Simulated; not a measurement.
# Rh4Th2, PBE: a self-consistent calculation at fixed positions

Program: an electronic-structure code (development build), plane waves with its own PAW datasets. The cell is a known structure type with other elements put in, at an estimated volume. It was generated, and needn't be a real material.

## Input

Lengths are in Å, energies in eV and positions fractional. Keys for the starting density, mixing and convergence are left out.

```yaml
crystal:
  lattice:
    - [0.0, 3.759002, 3.759002]
    - [3.759002, 0.0, 3.759002]
    - [3.759002, 3.759002, 0.0]
  atoms:
    - { symbol: Rh, position: [0.625, 0.625, 0.625] }
    - { symbol: Rh, position: [0.125, 0.625, 0.625] }
    - { symbol: Rh, position: [0.625, 0.625, 0.125] }
    - { symbol: Rh, position: [0.625, 0.125, 0.625] }
    - { symbol: Th, position: [0.0, 0.0, 0.0] }
    - { symbol: Th, position: [0.25, 0.25, 0.25] }
kpoints:
  mp_grid: { grid: [4, 4, 4], shift: [0.0, 0.0, 0.0] }
magnetization:
  spin_polarized: false
scf:
  occupations: { method: fermi_dirac }
  lower_state_search: "off"
hamiltonian:
  pseudopotentials: { kind: paw }
  xc: pbe
basis:
  ecutwfc: 420
```

## Result

- Free energy: -52083.2841 eV per cell, -8680.5474 eV per atom (its zero depends on the PAW datasets)
- Energy extrapolated to zero smearing: -52083.2006 eV per cell
- Valence electrons: 92
- k-points at the start of the run: 8
- Spin: not polarised

Electrons near each atom are the smooth valence density's integral over a sphere (radii in Å: Rh 1.40, Th 1.40). The spheres may overlap, only waves up to 11 Å⁻¹ are summed, and the values aren't ionic charges.

| Atom | Electrons |
|---|---|
| Rh 1 | 16.53 |
| Rh 2 | 16.53 |
| Rh 3 | 16.53 |
| Rh 4 | 16.53 |
| Th 5 | 8.77 |
| Th 6 | 8.77 |

Long-wave Fourier components of the smooth valence density, as the integral over the cell of the density times exp(-iG·r), in electrons:

| h k l | d, Å | Re | Im |
|---|---|---|---|
| 0 1 0 | 4.340 | -12.3 | 12.3 |
| 1 0 0 | 4.340 | -12.3 | 12.3 |
| 1 1 1 | 4.340 | -12.3 | -12.3 |
| 0 0 1 | 4.340 | -12.3 | 12.3 |
| 1 1 2 | 2.658 | 5.66 | 0.00 |
| 1 2 1 | 2.658 | 5.66 | 0.00 |
| 1 -1 0 | 2.658 | 5.66 | 0.00 |
| 2 1 1 | 2.658 | 5.66 | 0.00 |
| 0 1 -1 | 2.658 | 5.66 | 0.00 |
| 1 0 -1 | 2.658 | 5.66 | 0.00 |
| 0 2 1 | 2.267 | 13.0 | 13.0 |
| 1 2 2 | 2.267 | 13.0 | -13.0 |
| 2 0 1 | 2.267 | 13.0 | 13.0 |
| 2 1 2 | 2.267 | 13.0 | -13.0 |

This state isn't known to be the ground state.
